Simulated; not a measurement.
# Tl4Ga4Si4, PBEsol with spin-orbit coupling: a self-consistent calculation at fixed positions

Program: an electronic-structure code (development build), plane waves with its own PAW datasets. The cell is a known structure type with other elements put in, then strained and with its atoms displaced. It was generated, and needn't be a real material.

## Input

Lengths are in Å, energies in eV and positions fractional. Keys for the starting density, mixing and convergence are left out.

```yaml
crystal:
  lattice:
    - [2.034392, 3.489969, 0.005048]
    - [-2.022247, 3.482957, -0.081283]
    - [0.365216, -0.186198, 17.781153]
  atoms:
    - { symbol: Tl, position: [0.991845, 0.022351, 0.004038] }
    - { symbol: Tl, position: [0.974867, 0.037472, 0.494862] }
    - { symbol: Tl, position: [0.998642, 0.993442, 0.248967] }
    - { symbol: Tl, position: [0.025692, 0.99582, 0.754169] }
    - { symbol: Ga, position: [0.657481, 0.654925, 0.146102] }
    - { symbol: Ga, position: [0.330219, 0.348128, 0.6509] }
    - { symbol: Ga, position: [0.692521, 0.65179, 0.354621] }
    - { symbol: Ga, position: [0.339323, 0.358313, 0.850071] }
    - { symbol: Si, position: [0.328205, 0.321737, 0.111558] }
    - { symbol: Si, position: [0.64858, 0.653188, 0.61629] }
    - { symbol: Si, position: [0.349834, 0.331019, 0.391099] }
    - { symbol: Si, position: [0.662016, 0.669686, 0.888234] }
kpoints:
  mp_grid: { grid: [5, 5, 1], shift: [0.0, 0.0, 0.0] }
magnetization:
  noncollinear: true
  spin_orbit: true
scf:
  occupations: { method: fermi_dirac }
hamiltonian:
  pseudopotentials: { kind: paw_fr }
  xc: pbesol
basis:
  ecutwfc: 420
```

## Result

- Free energy: -62778.4278 eV per cell, -5231.5356 eV per atom (its zero depends on the PAW datasets)
- Energy extrapolated to zero smearing: -62778.3357 eV per cell
- Valence electrons: 120
- k-points at the start of the run: 13
- Spin: spinor wavefunctions, with every site's spin moment under 0.01 μB

Electrons near each atom are the smooth valence density's integral over a sphere (radii in Å: Tl 1.40, Ga 1.40, Si 1.40). The spheres may overlap, only waves up to 11 Å⁻¹ are summed, and the values aren't ionic charges.

| Atom | Electrons |
|---|---|
| Tl 1 | 11.29 |
| Tl 2 | 11.28 |
| Tl 3 | 11.30 |
| Tl 4 | 11.34 |
| Ga 5 | 12.24 |
| Ga 6 | 12.24 |
| Ga 7 | 12.21 |
| Ga 8 | 12.25 |
| Si 9 | 3.32 |
| Si 10 | 3.29 |
| Si 11 | 3.31 |
| Si 12 | 3.27 |

Long-wave Fourier components of the smooth valence density, as its integral over the cell times exp(-iG·r), in electrons:

| h k l | d, Å | Re | Im |
|---|---|---|---|
| 0 0 1 | 17.766 | 0.47 | -0.15 |
| 0 0 2 | 8.883 | -11.9 | 0.66 |
| 0 0 3 | 5.922 | -0.95 | -3.97 |
| 0 0 4 | 4.442 | -6.76 | 0.28 |
| 0 0 5 | 3.553 | 1.23 | -2.90 |
| 1 0 0 | 3.511 | 9.66 | 0.86 |
| 0 1 0 | 3.498 | 5.59 | -2.09 |
| 1 1 0 | 3.486 | 12.4 | -1.23 |
| 0 1 -1 | 3.463 | -21.6 | 2.37 |
| 1 0 1 | 3.461 | 24.5 | -3.04 |
| 1 1 -1 | 3.435 | 24.8 | -1.36 |
| 1 0 -1 | 3.428 | -26.3 | 0.33 |
| 1 1 1 | 3.407 | -21.7 | 0.54 |
| 0 1 1 | 3.402 | 22.2 | -0.29 |

This state isn't known to be the ground state.
